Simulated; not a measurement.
# Ag4Y2, a composed functional: a self-consistent calculation at fixed positions

Program: an electronic-structure code (development build), plane waves with its own PAW datasets. The cell is a known structure type with other elements put in, then strained and with its atoms displaced. It was generated, and needn't be a real material.

## Input

Lengths are in Å, energies in eV and positions fractional. Keys for the starting density, mixing and convergence are left out.

```yaml
crystal:
  lattice:
    - [4.238658, -0.008441, 0.005628]
    - [2.134597, -7.59197, 0.014233]
    - [-0.005504, 0.006174, -4.141432]
  atoms:
    - { symbol: Ag, position: [0.460356, 0.134774, 0.736239] }
    - { symbol: Ag, position: [0.582088, 0.842742, 0.265548] }
    - { symbol: "Y", position: [0.081838, 0.791189, 0.764292] }
    - { symbol: "Y", position: [0.892566, 0.195375, 0.220826] }
    - { symbol: Ag, position: [0.756838, 0.498588, 0.738206] }
    - { symbol: Ag, position: [0.262988, 0.488744, 0.255607] }
kpoints:
  mp_grid: { grid: [5, 3, 4], shift: [0.0, 0.0, 0.0] }
magnetization:
  spin_polarized: false
scf:
  occupations: { method: fermi_dirac }
  lower_state_search: "off"
hamiltonian:
  pseudopotentials: { kind: paw }
  xc:
    exchange: { pbe: { weight: 1.0, kappa: 0.714, mu: 0.2572 } }
    correlation: pbe
basis:
  ecutwfc: 420
```

## Result

- Free energy: -38206.5235 eV per cell, -6367.7539 eV per atom (its zero depends on the PAW datasets)
- Energy extrapolated to zero smearing: -38206.4473 eV per cell
- Valence electrons: 98
- k-points at the start of the run: 31
- Spin: not polarised

Electrons near each atom are the smooth valence density's integral over a sphere (radii in Å: Ag 1.40, Y 1.40). The spheres may overlap, only waves up to 11 Å⁻¹ are summed, and the values aren't ionic charges.

| Atom | Electrons |
|---|---|
| Ag 1 | 18.11 |
| Ag 2 | 18.11 |
| Y 3 | 8.85 |
| Y 4 | 8.84 |
| Ag 5 | 18.06 |
| Ag 6 | 18.06 |

Long-wave Fourier components of the smooth valence density, as the integral over the cell of the density times exp(-iG·r), in electrons:

| h k l | d, Å | Re | Im |
|---|---|---|---|
| 0 1 0 | 7.588 | -8.25 | 0.35 |
| 0 0 1 | 4.141 | -2.52 | 0.08 |
| 1 1 0 | 4.087 | -15.4 | 3.01 |
| 1 0 0 | 4.078 | -16.7 | 4.72 |
| 0 2 0 | 3.794 | 10.7 | 0.33 |
| 0 1 -1 | 3.640 | -9.21 | -1.85 |
| 0 1 1 | 3.631 | 10.2 | 0.38 |
| 1 2 0 | 3.255 | -6.09 | -0.68 |
| 1 -1 0 | 3.243 | -8.92 | 1.20 |
| 1 1 -1 | 2.914 | -2.90 | 0.75 |
| 1 0 -1 | 2.908 | 13.1 | -1.26 |
| 1 1 1 | 2.904 | 8.99 | -0.21 |
| 1 0 1 | 2.903 | -6.80 | 0.34 |
| 0 2 -1 | 2.802 | -20.7 | -3.29 |

This state isn't known to be the ground state.
